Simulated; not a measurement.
# Ir2Tm2, LDA with spin-orbit coupling: a self-consistent calculation at fixed positions

Program: an electronic-structure code (development build), plane waves with its own PAW datasets. The cell is strained, with displaced atoms. It was generated, and needn't be a real material.

## Input

Lengths are in Å, energies in eV and positions fractional. Keys for the starting density, mixing and convergence are left out.

```yaml
crystal:
  lattice:
    - [6.601828, 0.025879, -0.005331]
    - [0.01294, 3.334496, -0.017394]
    - [-0.002665, -0.017394, 3.351724]
  atoms:
    - { symbol: Ir, position: [0.989227, 0.014531, 0.993492], spin: 1, spin_axis: [-0.0008, -0.00519, 0.99999] }
    - { symbol: Ir, position: [0.498498, 0.993486, 0.992842], spin: 1, spin_axis: [-0.0008, -0.00519, 0.99999] }
    - { symbol: Tm, position: [0.2538, 0.495611, 0.499504], spin: 2, spin_axis: [-0.0008, -0.00519, 0.99999] }
    - { symbol: Tm, position: [0.749432, 0.475109, 0.497998], spin: 2, spin_axis: [-0.0008, -0.00519, 0.99999] }
kpoints:
  mp_grid: { grid: [3, 5, 5], shift: [0.0, 0.5, 0.0] }
magnetization:
  noncollinear: true
  spin_orbit: true
scf:
  occupations: { method: cold, width: 0.051 }
hamiltonian:
  pseudopotentials: { kind: paw_fr }
  xc: lda
basis:
  ecutwfc: 420
```

## Result

- Free energy: -48783.9752 eV per cell, -12195.9938 eV per atom (its zero depends on the PAW datasets)
- Energy extrapolated to zero smearing: -48783.9757 eV per cell
- Valence electrons: 80
- k-points at the start of the run: 75
- Spin: spinor wavefunctions
- Total spin moment of the cell: about (0.0, 0.0, 2.8) μB

Electrons near each atom are the smooth valence density's integral over a sphere (radii in Å: Ir 1.40, Tm 1.40). The spheres may overlap, only waves up to 11 Å⁻¹ are summed, and the values aren't ionic charges. The spin moments are the program's own, under a smooth weight round each atom that overlaps its neighbours', so an atom can show some of a neighbour's spin and they needn't add up to the total.

| Atom | Electrons | Spin moment (x, y, z), μB |
|---|---|---|
| Ir 1 | 15.94 | 0.00, 0.00, 0.04 |
| Ir 2 | 15.94 | 0.00, 0.00, 0.03 |
| Tm 3 | 21.10 | 0.00, 0.00, 1.29 |
| Tm 4 | 21.16 | 0.00, 0.00, 1.32 |

Long-wave Fourier components of the smooth valence density, as its integral over the cell times exp(-iG·r), in electrons:

| h k l | d, Å | Re | Im |
|---|---|---|---|
| 1 0 0 | 6.602 | -0.61 | 0.89 |
| 0 0 1 | 3.352 | -11.4 | 0.69 |
| 0 1 0 | 3.334 | -11.2 | -3.64 |
| 2 0 0 | 3.301 | -11.5 | 2.37 |
| 1 0 -1 | 2.990 | 0.28 | 0.61 |
| 1 0 1 | 2.987 | 0.53 | 0.53 |
| 1 1 0 | 2.986 | 2.45 | -0.55 |
| 1 -1 0 | 2.967 | -1.70 | 2.05 |
| 0 1 -1 | 2.376 | 41.6 | 1.22 |
| 2 1 0 | 2.355 | 41.3 | 2.67 |
| 2 0 -1 | 2.354 | 41.3 | -0.24 |
| 0 1 1 | 2.352 | 41.1 | 2.89 |
| 2 0 1 | 2.350 | 41.2 | 1.44 |
| 2 -1 0 | 2.337 | 40.8 | -1.45 |

This state isn't known to be the ground state. An open f shell has many self-consistent states, and a run often ends in a higher one.
